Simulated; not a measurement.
# Hg2Gd2Cs2Se6, a composed functional: a self-consistent calculation at fixed positions

Program: an electronic-structure code (development build), plane waves with its own PAW datasets. The cell is a slab in vacuum. It was generated, and needn't be a real material.

## Input

Lengths are in Å, energies in eV and positions fractional. Keys for the starting density, mixing and convergence are left out.

```yaml
crystal:
  lattice:
    - [4.0626, 0.0, 0.0]
    - [1.87651, 7.917973, 0.0]
    - [0.0, 0.0, 24.047956]
  atoms:
    - { symbol: Hg, position: [0.52346, 0.102163, 0.287481] }
    - { symbol: Hg, position: [0.556652, 0.916974, 0.044088] }
    - { symbol: Gd, position: [0.06704, 0.024335, 0.396403] }
    - { symbol: Gd, position: [0.071538, 0.01012, 0.16646] }
    - { symbol: Cs, position: [0.786678, 0.514474, 0.281855] }
    - { symbol: Cs, position: [0.252535, 0.508424, 0.039971] }
    - { symbol: Se, position: [0.421816, 0.269392, 0.371666] }
    - { symbol: Se, position: [0.626933, 0.764122, 0.143849] }
    - { symbol: Se, position: [0.708898, 0.787182, 0.414835] }
    - { symbol: Se, position: [0.430262, 0.25508, 0.187372] }
    - { symbol: Se, position: [0.083646, 0.902657, 0.279321] }
    - { symbol: Se, position: [0.915481, 0.149515, 0.04932] }
kpoints:
  mp_grid: { grid: [5, 3, 1], shift: [0.0, 0.5, 0.0] }
magnetization:
  spin_polarized: false
scf:
  occupations: { method: cold, width: 0.2407 }
hamiltonian:
  pseudopotentials: { kind: paw }
  xc: { exchange: r2scan, correlation: pbe }
basis:
  ecutwfc: 500
```

## Result

- Free energy: -90576.0678 eV per cell, -7548.0057 eV per atom (its zero depends on the PAW datasets)
- Energy extrapolated to zero smearing: -90576.0816 eV per cell
- Valence electrons: 190
- k-points at the start of the run: 8
- Spin: not polarised

Electrons near each atom are the smooth valence density's integral over a sphere (radii in Å: Hg 1.40, Gd 1.40, Cs 1.40, Se 1.40). The spheres may overlap, only waves up to 11 Å⁻¹ are summed, and the values aren't ionic charges.

| Atom | Electrons |
|---|---|
| Hg 1 | 18.79 |
| Hg 2 | 18.53 |
| Gd 3 | 15.78 |
| Gd 4 | 15.80 |
| Cs 5 | 6.71 |
| Cs 6 | 6.69 |
| Se 7 | 15.21 |
| Se 8 | 15.07 |
| Se 9 | 15.00 |
| Se 10 | 15.11 |
| Se 11 | 15.22 |
| Se 12 | 15.01 |

Long-wave Fourier components of the smooth valence density, as its integral over the cell times exp(-iG·r), in electrons:

| h k l | d, Å | Re | Im |
|---|---|---|---|
| 0 0 1 | 24.048 | 19.4 | -129 |
| 0 0 2 | 12.024 | -14.9 | -0.97 |
| 0 0 3 | 8.016 | 25.0 | -38.8 |
| 0 1 0 | 7.918 | 72.1 | -8.11 |
| 0 1 1 | 7.521 | -3.39 | -48.1 |
| 0 1 -1 | 7.521 | 17.4 | 49.8 |
| 0 1 2 | 6.613 | 1.49 | 13.7 |
| 0 1 -2 | 6.613 | -12.0 | 13.8 |
| 0 0 4 | 6.012 | -14.4 | -10.5 |
| 0 1 3 | 5.633 | 22.7 | -27.5 |
| 0 1 -3 | 5.633 | -0.72 | 1.88 |
| 0 0 5 | 4.810 | 26.2 | -15.5 |
| 0 1 4 | 4.788 | -10.1 | -10.5 |
| 0 1 -4 | 4.788 | 6.09 | 4.76 |

This state isn't known to be the ground state.
